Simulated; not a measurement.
# Cu5Sc, PBE: a self-consistent calculation at fixed positions

Program: an electronic-structure code (development build), plane waves with its own PAW datasets. The cell is a known structure type with other elements put in, then strained and with its atoms displaced. It was generated, and needn't be a real material.

## Input

Lengths are in Å, energies in eV and positions fractional. Keys for the starting density, mixing and convergence are left out.

```yaml
crystal:
  lattice:
    - [4.741822, -0.011911, 0.130116]
    - [-2.381227, 4.10426, -0.047522]
    - [0.107838, 0.016782, 4.154718]
  atoms:
    - { symbol: Cu, position: [0.511951, 0.982126, 0.485779] }
    - { symbol: Cu, position: [0.506353, 0.502219, 0.488335] }
    - { symbol: Cu, position: [0.981862, 0.504834, 0.469017] }
    - { symbol: Sc, position: [0.017932, 0.011693, 0.993335] }
    - { symbol: Cu, position: [0.3454, 0.66259, 0.996248] }
    - { symbol: Cu, position: [0.655774, 0.326562, 0.003711] }
kpoints:
  mp_grid: { grid: [5, 5, 4], shift: [0.5, 0.5, 0.5] }
magnetization:
  spin_polarized: false
scf:
  occupations: { method: fermi_dirac, width: 0.1229 }
  lower_state_search: "off"
hamiltonian:
  pseudopotentials: { kind: paw }
  xc: pbe
basis:
  ecutwfc: 420
```

## Result

- Free energy: -35262.1549 eV per cell, -5877.0258 eV per atom (its zero depends on the PAW datasets)
- Energy extrapolated to zero smearing: -35262.0756 eV per cell
- Valence electrons: 106
- k-points at the start of the run: 50
- Spin: not polarised

Electrons near each atom are the smooth valence density's integral over a sphere (radii in Å: Cu 1.40, Sc 1.40). The spheres may overlap, only waves up to 11 Å⁻¹ are summed, and the values aren't ionic charges.

| Atom | Electrons |
|---|---|
| Cu 1 | 18.94 |
| Cu 2 | 18.99 |
| Cu 3 | 18.90 |
| Sc 4 | 9.54 |
| Cu 5 | 18.88 |
| Cu 6 | 18.89 |

Long-wave Fourier components of the smooth valence density, as its integral over the cell times exp(-iG·r), in electrons:

| h k l | d, Å | Re | Im |
|---|---|---|---|
| 0 0 1 | 4.150 | -8.06 | -5.51 |
| 1 -1 0 | 4.111 | -22.5 | 0.51 |
| 0 1 0 | 4.098 | -24.7 | 1.43 |
| 1 0 0 | 4.092 | -26.9 | 2.92 |
| 1 0 1 | 2.990 | 5.71 | -4.13 |
| 1 -1 1 | 2.984 | 6.41 | 3.25 |
| 0 1 1 | 2.929 | 5.86 | -0.38 |
| 0 1 -1 | 2.904 | 6.47 | -5.96 |
| 1 -1 -1 | 2.861 | 7.75 | -3.23 |
| 1 0 -1 | 2.843 | 3.40 | -3.65 |
| 1 -2 0 | 2.372 | 18.0 | 4.49 |
| 2 -1 0 | 2.368 | 17.4 | -7.53 |
| 1 1 0 | 2.361 | 17.5 | -2.37 |
| 2 -1 1 | 2.106 | 38.4 | 5.83 |

This state isn't known to be the ground state.
